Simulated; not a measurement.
# Cs2Sb6Cd2, HSE06: a self-consistent calculation at fixed positions

Program: an electronic-structure code (development build), plane waves with its own PAW datasets. The cell is a known structure type with other elements put in, then strained and with its atoms displaced. It was generated, and needn't be a real material.

## Input

Lengths are in Å, energies in eV and positions fractional. Keys for the starting density, mixing and convergence are left out.

```yaml
crystal:
  lattice:
    - [7.669661, -0.037671, 0.080657]
    - [-3.867455, 6.602789, -0.122262]
    - [0.069011, -0.080948, 6.516641]
  atoms:
    - { symbol: Cs, position: [0.739885, 0.375152, 0.248878] }
    - { symbol: Cs, position: [0.337953, 0.650134, 0.699037] }
    - { symbol: Sb, position: [0.155153, 0.859291, 0.300042] }
    - { symbol: Sb, position: [0.364542, 0.189301, 0.745906] }
    - { symbol: Sb, position: [0.164028, 0.339149, 0.262933] }
    - { symbol: Sb, position: [0.818907, 0.126785, 0.741201] }
    - { symbol: Sb, position: [0.67097, 0.825046, 0.271983] }
    - { symbol: Sb, position: [0.86527, 0.666919, 0.768706] }
    - { symbol: Cd, position: [0.980392, 0.985076, 0.992672] }
    - { symbol: Cd, position: [0.054312, 0.045351, 0.515674] }
kpoints:
  mp_grid: { grid: [2, 2, 2], shift: [0, 0, 0] }
magnetization:
  spin_polarized: false
scf:
  occupations: { method: fermi_dirac }
hamiltonian:
  pseudopotentials: { kind: paw }
  xc: hse06
basis:
  ecutwfc: 420
```

## Result

The hybrid ran on the mesh above. Its free energy and density were then corrected to a 3×3×3 mesh, by adding the change that a PBE run showed between the two meshes.

- Free energy: -66794.4151 eV per cell, -6679.4415 eV per atom (its zero depends on the PAW datasets)
- Valence electrons: 148
- k-points at the start of the run: 8
- Spin: not polarised

Electrons near each atom are the smooth valence density's integral over a sphere (radii in Å: Cs 1.40, Sb 1.40, Cd 1.40). The spheres may overlap, only waves up to 11 Å⁻¹ are summed, and the values aren't ionic charges.

| Atom | Electrons |
|---|---|
| Cs 1 | 6.72 |
| Cs 2 | 6.72 |
| Sb 3 | 13.15 |
| Sb 4 | 13.02 |
| Sb 5 | 13.06 |
| Sb 6 | 13.07 |
| Sb 7 | 12.97 |
| Sb 8 | 13.04 |
| Cd 9 | 19.07 |
| Cd 10 | 19.35 |

Long-wave Fourier components of the smooth valence density, as its integral over the cell times exp(-iG·r), in electrons:

| h k l | d, Å | Re | Im |
|---|---|---|---|
| 1 -1 0 | 6.654 | 44.3 | -1.22 |
| 1 0 0 | 6.599 | 44.5 | -1.54 |
| 0 1 0 | 6.582 | 41.4 | -2.17 |
| 0 0 1 | 6.514 | -8.52 | 2.97 |
| 1 -1 1 | 4.728 | 11.9 | -0.38 |
| 0 1 -1 | 4.688 | -12.5 | -0.51 |
| 1 0 1 | 4.649 | -8.30 | 10.2 |
| 1 0 -1 | 4.623 | 10.1 | 14.0 |
| 1 -1 -1 | 4.585 | -10.1 | -0.70 |
| 0 1 1 | 4.574 | 8.41 | 7.00 |
| 2 -1 0 | 3.834 | 16.2 | -9.12 |
| 1 -2 0 | 3.824 | 19.6 | 2.57 |
| 1 1 0 | 3.793 | 14.1 | -0.14 |
| 1 -2 1 | 3.345 | -10.7 | -0.81 |

This state isn't known to be the ground state.
